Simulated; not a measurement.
# F4, r2SCAN: a self-consistent calculation at fixed positions

Program: an electronic-structure code (development build), plane waves with its own PAW datasets. The cell is a known structure type with other elements put in, then strained and with its atoms displaced. It was generated, and needn't be a real material.

## Input

Lengths are in Å, energies in eV and positions fractional. Keys for the starting density, mixing and convergence are left out.

```yaml
crystal:
  lattice:
    - [-0.03529, 2.421271, 2.421214]
    - [2.509513, -0.068873, 2.454798]
    - [2.514491, 2.459833, -0.073851]
  atoms:
    - { symbol: F, position: [0.002838, 0.99508, 0.999477] }
    - { symbol: F, position: [0.507721, 0.529285, 0.505355] }
    - { symbol: F, position: [0.222981, 0.284548, 0.252686] }
    - { symbol: F, position: [0.735976, 0.746781, 0.760552] }
kpoints:
  mp_grid: { grid: [6, 6, 6], shift: [0.0, 0.0, 0.5] }
magnetization:
  spin_polarized: false
scf:
  occupations: { method: fermi_dirac }
  lower_state_search: "off"
hamiltonian:
  pseudopotentials: { kind: paw }
  xc: r2scan
basis:
  ecutwfc: 500
```

## Result

- Free energy: -3222.5281 eV per cell, -805.6320 eV per atom (its zero depends on the PAW datasets)
- Energy extrapolated to zero smearing: -3222.4216 eV per cell
- Valence electrons: 28
- k-points at the start of the run: 108
- Spin: not polarised

Electrons near each atom are the smooth valence density's integral over a sphere (radii in Å: F 0.96). The spheres may overlap, only waves up to 11 Å⁻¹ are summed, and the values aren't ionic charges.

| Atom | Electrons |
|---|---|
| F 1 | 6.36 |
| F 2 | 6.36 |
| F 3 | 6.36 |
| F 4 | 6.36 |

Long-wave Fourier components of the smooth valence density, as its integral over the cell times exp(-iG·r), in electrons:

| h k l | d, Å | Re | Im |
|---|---|---|---|
| 0 0 1 | 2.924 | 0.26 | 0.17 |
| 0 1 0 | 2.916 | -1.10 | 1.19 |
| 1 0 0 | 2.862 | 0.42 | 0.20 |
| 1 1 1 | 2.809 | 0.70 | 1.38 |
| 0 1 1 | 2.529 | 0.02 | 0.45 |
| 1 0 1 | 2.473 | 0.04 | -1.25 |
| 1 1 0 | 2.473 | -0.09 | -1.29 |
| 0 1 -1 | 1.788 | 13.3 | -0.79 |
| 1 0 -1 | 1.783 | 13.3 | 1.02 |
| 1 -1 0 | 1.780 | 13.2 | 1.79 |
| 1 1 2 | 1.757 | 13.1 | -1.27 |
| 1 2 1 | 1.754 | 12.8 | -2.00 |
| 2 1 1 | 1.712 | 12.7 | -0.25 |
| 0 1 2 | 1.527 | 0.42 | 0.70 |

This state isn't known to be the ground state.
